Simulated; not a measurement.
# Zn12Tm, r2SCAN: a self-consistent calculation at fixed positions

Program: an electronic-structure code (development build), plane waves with its own PAW datasets. The cell is a known structure type with other elements put in, then strained and with its atoms displaced. It was generated, and needn't be a real material.

## Input

Lengths are in Å, energies in eV and positions fractional. Keys for the starting density, mixing and convergence are left out.

```yaml
crystal:
  lattice:
    - [-0.036183, -0.054061, 5.226017]
    - [4.438617, -4.379865, 2.628337]
    - [4.588536, 4.493602, -2.690383]
  atoms:
    - { symbol: Zn, position: [0.466906, 0.014171, 0.505225] }
    - { symbol: Zn, position: [0.490366, 0.509371, 0.981738] }
    - { symbol: Zn, position: [0.004066, 0.968643, 0.539166] }
    - { symbol: Zn, position: [0.004738, 0.492128, 0.990354] }
    - { symbol: Tm, position: [0.001616, 0.984837, 0.014307] }
    - { symbol: Zn, position: [0.981479, 0.357136, 0.385703] }
    - { symbol: Zn, position: [0.377665, 0.59775, 0.347063] }
    - { symbol: Zn, position: [0.00824, 0.644925, 0.688372] }
    - { symbol: Zn, position: [0.579298, 0.359806, 0.636815] }
    - { symbol: Zn, position: [0.5786, 0.743555, 0.81167] }
    - { symbol: Zn, position: [0.308202, 0.226793, 0.773931] }
    - { symbol: Zn, position: [0.426713, 0.228349, 0.238228] }
    - { symbol: Zn, position: [0.733655, 0.745124, 0.18385] }
kpoints:
  mp_grid: { grid: [4, 3, 3], shift: [0.0, 0.5, 0.0] }
magnetization:
  spin_polarized: false
scf:
  occupations: { method: gaussian, width: 0.0607 }
  lower_state_search: standard
hamiltonian:
  pseudopotentials: { kind: paw }
  xc: r2scan
basis:
  ecutwfc: 500
```

## Result

- Free energy: -52829.7843 eV per cell, -4063.8296 eV per atom (its zero depends on the PAW datasets)
- Energy extrapolated to zero smearing: -52829.7624 eV per cell
- Valence electrons: 167
- k-points at the start of the run: 19
- Spin: not polarised

Electrons near each atom are the smooth valence density's integral over a sphere (radii in Å: Zn 1.40, Tm 1.40). The spheres may overlap, only waves up to 11 Å⁻¹ are summed, and the values aren't ionic charges.

| Atom | Electrons |
|---|---|
| Zn 1 | 11.44 |
| Zn 2 | 11.62 |
| Zn 3 | 11.24 |
| Zn 4 | 11.76 |
| Tm 5 | 20.81 |
| Zn 6 | 11.26 |
| Zn 7 | 11.32 |
| Zn 8 | 11.48 |
| Zn 9 | 11.43 |
| Zn 10 | 11.65 |
| Zn 11 | 11.50 |
| Zn 12 | 11.42 |
| Zn 13 | 11.42 |

Long-wave Fourier components of the smooth valence density, as its integral over the cell times exp(-iG·r), in electrons:

| h k l | d, Å | Re | Im |
|---|---|---|---|
| 0 0 1 | 6.387 | 6.10 | 5.37 |
| 0 1 0 | 6.228 | -6.72 | 1.43 |
| 1 0 -1 | 4.548 | 11.0 | 5.52 |
| 1 1 -1 | 4.536 | 7.71 | -1.10 |
| 0 1 1 | 4.512 | -7.27 | 10.8 |
| 1 1 0 | 4.496 | -2.89 | 7.13 |
| 1 0 0 | 4.455 | 0.61 | -4.07 |
| 0 1 -1 | 4.408 | -2.39 | 11.5 |
| 1 0 -2 | 3.239 | 16.8 | 9.64 |
| 1 1 -2 | 3.215 | 14.8 | -3.67 |
| 0 0 2 | 3.194 | 11.2 | -1.48 |
| 1 1 1 | 3.172 | 3.31 | -2.67 |
| 1 -1 -1 | 3.168 | 13.9 | 4.39 |
| 1 2 0 | 3.160 | 15.9 | 4.81 |

This state isn't known to be the ground state.
